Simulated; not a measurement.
# Mo2Ba4, a composed functional: a self-consistent calculation at fixed positions

Program: an electronic-structure code (development build), plane waves with its own PAW datasets. The cell is disordered. It was generated, and needn't be a real material.

## Input

Lengths are in Å, energies in eV and positions fractional. Keys for the starting density, mixing and convergence are left out.

```yaml
crystal:
  lattice:
    - [5.348522, 0.259061, 0.004705]
    - [-0.133585, 5.824365, 0.427051]
    - [0.089049, -0.229516, 5.530287]
  atoms:
    - { symbol: Mo, position: [0.979535, 0.043944, 0.068477] }
    - { symbol: Mo, position: [0.457025, 0.731234, 0.909347] }
    - { symbol: Ba, position: [0.965612, 0.542696, 0.043617] }
    - { symbol: Ba, position: [0.93645, 0.893187, 0.571982] }
    - { symbol: Ba, position: [0.475739, 0.227446, 0.943045] }
    - { symbol: Ba, position: [0.499567, 0.524401, 0.432268] }
kpoints:
  mp_grid: { grid: [4, 3, 3], shift: [0.0, 0.0, 0.0] }
magnetization:
  spin_polarized: false
scf:
  occupations: { method: fermi_dirac }
  lower_state_search: "off"
hamiltonian:
  pseudopotentials: { kind: paw }
  xc: { exchange: r2scan, correlation: pbe }
basis:
  ecutwfc: 500
```

## Result

- Free energy: -33780.0004 eV per cell, -5630.0001 eV per atom (its zero depends on the PAW datasets)
- Energy extrapolated to zero smearing: -33779.8735 eV per cell
- Valence electrons: 68
- k-points at the start of the run: 19
- Spin: not polarised

Electrons near each atom are the smooth valence density's integral over a sphere (radii in Å: Mo 1.40, Ba 1.40). The spheres may overlap, only waves up to 11 Å⁻¹ are summed, and the values aren't ionic charges.

| Atom | Electrons |
|---|---|
| Mo 1 | 12.72 |
| Mo 2 | 12.75 |
| Ba 3 | 7.75 |
| Ba 4 | 7.59 |
| Ba 5 | 7.73 |
| Ba 6 | 7.60 |

Long-wave Fourier components of the smooth valence density, as its integral over the cell times exp(-iG·r), in electrons:

| h k l | d, Å | Re | Im |
|---|---|---|---|
| 0 1 0 | 5.837 | 2.64 | 8.93 |
| 0 0 1 | 5.532 | 21.3 | 2.19 |
| 1 0 0 | 5.353 | -0.25 | 1.46 |
| 0 1 1 | 4.079 | -0.99 | -0.46 |
| 1 1 0 | 3.995 | 14.6 | -1.76 |
| 0 1 -1 | 3.955 | 9.79 | -2.07 |
| 1 -1 0 | 3.897 | 13.0 | 5.65 |
| 1 0 1 | 3.874 | 2.97 | -10.5 |
| 1 0 -1 | 3.820 | -0.36 | 5.54 |
| 1 1 1 | 3.289 | 0.84 | -8.32 |
| 1 -1 -1 | 3.201 | -2.45 | 7.73 |
| 1 1 -1 | 3.191 | -0.28 | -4.53 |
| 1 -1 1 | 3.170 | -5.46 | 2.12 |
| 0 2 0 | 2.918 | 2.56 | -5.90 |

This state isn't known to be the ground state.
